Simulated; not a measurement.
# Tb3In3Rh3, PBE: a self-consistent calculation at fixed positions

Program: an electronic-structure code (development build), plane waves with its own PAW datasets. The cell matches entry 1534765 of the Crystallography Open Database, at 1.032 times its volume per atom.

## Input

Lengths are in Å, energies in eV and positions fractional. Keys for the starting density, mixing and convergence are left out.

```yaml
crystal:
  lattice:
    - [3.778999, 6.545418, 0.0]
    - [-3.778999, 6.545418, 0.0]
    - [0.0, 0.0, 3.944709]
  atoms:
    - { symbol: Tb, position: [0.59278, 0.40722, 0.5] }
    - { symbol: Tb, position: [0.40722, 0.0, 0.5] }
    - { symbol: Tb, position: [0.0, 0.59278, 0.5] }
    - { symbol: In, position: [0.2555, 0.7445, 0.0] }
    - { symbol: In, position: [0.7445, 0.0, 0.0] }
    - { symbol: In, position: [0.0, 0.2555, 0.0] }
    - { symbol: Rh, position: [0.0, 0.0, 0.5] }
    - { symbol: Rh, position: [0.3333, 0.3334, 0.0] }
    - { symbol: Rh, position: [0.6667, 0.6666, 0.0] }
kpoints:
  mp_grid: { grid: [3, 3, 5], shift: [0.0, 0.0, 0.5] }
magnetization:
  spin_polarized: false
scf:
  occupations: { method: fermi_dirac }
  lower_state_search: "off"
hamiltonian:
  pseudopotentials: { kind: paw }
  xc: pbe
basis:
  ecutwfc: 420
```

## Result

- Free energy: -65824.5535 eV per cell, -7313.8393 eV per atom (its zero depends on the PAW datasets)
- Energy extrapolated to zero smearing: -65823.3037 eV per cell
- Valence electrons: 147
- k-points at the start of the run: 12
- Spin: not polarised

Electrons near each atom are the smooth valence density's integral over a sphere (radii in Å: Tb 1.40, In 1.40, Rh 1.40). The spheres may overlap, only waves up to 11 Å⁻¹ are summed, and the values aren't ionic charges.

| Atom | Electrons |
|---|---|
| Tb 1 | 16.88 |
| Tb 2 | 16.88 |
| Tb 3 | 16.88 |
| In 4 | 11.60 |
| In 5 | 11.60 |
| In 6 | 11.60 |
| Rh 7 | 16.32 |
| Rh 8 | 16.23 |
| Rh 9 | 16.23 |

Long-wave Fourier components of the smooth valence density, as its integral over the cell times exp(-iG·r), in electrons:

| h k l | d, Å | Re | Im |
|---|---|---|---|
| 0 1 0 | 6.545 | -0.65 | 0.00 |
| 1 1 0 | 6.545 | -0.63 | 0.00 |
| 1 0 0 | 6.545 | -0.63 | 0.00 |
| 0 0 1 | 3.945 | -0.93 | 0.00 |
| 1 2 0 | 3.779 | 11.0 | -8.75 |
| 1 -1 0 | 3.779 | 11.0 | -8.75 |
| 2 1 0 | 3.779 | 11.0 | 8.75 |
| 0 1 1 | 3.379 | -7.39 | 0.00 |
| 0 1 -1 | 3.379 | -7.39 | 0.00 |
| 1 1 1 | 3.379 | -7.38 | 0.00 |
| 1 1 -1 | 3.379 | -7.38 | 0.00 |
| 1 0 1 | 3.379 | -7.38 | 0.00 |
| 1 0 -1 | 3.379 | -7.38 | 0.00 |
| 0 2 0 | 3.273 | 14.1 | 0.00 |

This state isn't known to be the ground state.
